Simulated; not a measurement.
# O6W2, LDA with spin-orbit coupling: a self-consistent calculation at fixed positions

Program: an electronic-structure code (development build), plane waves with its own PAW datasets. The cell is strained, with displaced atoms. It was generated, and needn't be a real material.

## Input

Lengths are in Å, energies in eV and positions fractional. Keys for the starting density, mixing and convergence are left out.

```yaml
crystal:
  lattice:
    - [5.62829186, 0.00023219, 0.00152317]
    - [0.00023219, 5.61303168, 0.00125772]
    - [0.00102632, 0.00084745, 3.79805918]
  atoms:
    - { symbol: O, position: [0.25280342, 0.25738054, 0.47866744] }
    - { symbol: O, position: [0.75877647, 0.75408931, 0.54478253] }
    - { symbol: W, position: [0.24155227, 0.26894309, 0.94739163], spin: 1, spin_axis: [0.00027, 0.00022, 1.0] }
    - { symbol: W, position: [0.74155317, 0.73846279, 0.06356259], spin: 1, spin_axis: [0.00027, 0.00022, 1.0] }
    - { symbol: O, position: [0.01180954, 0.00808045, 0.99643764] }
    - { symbol: O, position: [0.49522567, 0.9991454, 0.00766356] }
    - { symbol: O, position: [0.49951064, 0.49313575, 0.00201887] }
    - { symbol: O, position: [0.99701721, 0.49693711, 0.0151483] }
kpoints:
  mp_grid: { grid: [3, 3, 5], shift: [0.0, 0.5, 0.0] }
magnetization:
  noncollinear: true
  spin_orbit: true
scf:
  occupations: { method: fermi_dirac, width: 0.0515 }
hamiltonian:
  pseudopotentials: { kind: paw_fr }
  xc: lda
basis:
  ecutwfc: 420
```

## Result

- Free energy: -23638.9195 eV per cell, -2954.8649 eV per atom (its zero depends on the PAW datasets)
- Energy extrapolated to zero smearing: -23638.9194 eV per cell
- Valence electrons: 64
- k-points at the start of the run: 45
- Spin: spinor wavefunctions, with every site's spin moment under 0.01 μB

Electrons near each atom are the smooth valence density's integral over a sphere (radii in Å: O 0.95, W 1.40). The spheres may overlap, only waves up to 11 Å⁻¹ are summed, and the values aren't ionic charges.

| Atom | Electrons |
|---|---|
| O 1 | 5.79 |
| O 2 | 5.76 |
| W 3 | 13.30 |
| W 4 | 12.93 |
| O 5 | 5.59 |
| O 6 | 5.58 |
| O 7 | 5.70 |
| O 8 | 5.71 |

Long-wave Fourier components of the smooth valence density, as its integral over the cell times exp(-iG·r), in electrons:

| h k l | d, Å | Re | Im |
|---|---|---|---|
| 1 0 0 | 5.628 | 0.20 | -0.53 |
| 0 1 0 | 5.613 | -2.12 | -0.57 |
| 1 1 0 | 3.975 | -28.1 | -0.61 |
| 1 -1 0 | 3.974 | 28.0 | 0.95 |
| 0 0 1 | 3.798 | 26.5 | -0.49 |
| 1 0 1 | 3.149 | 3.29 | -0.13 |
| 1 0 -1 | 3.147 | -3.64 | -0.76 |
| 0 1 1 | 3.146 | 2.20 | -0.16 |
| 0 1 -1 | 3.145 | -4.66 | -0.87 |
| 2 0 0 | 2.814 | -4.61 | -1.04 |
| 0 2 0 | 2.807 | -4.41 | 1.35 |
| 1 1 1 | 2.747 | -4.22 | -1.17 |
| 1 -1 1 | 2.746 | 3.31 | 1.42 |
| 1 -1 -1 | 2.746 | 4.03 | -0.23 |

This state isn't known to be the ground state.
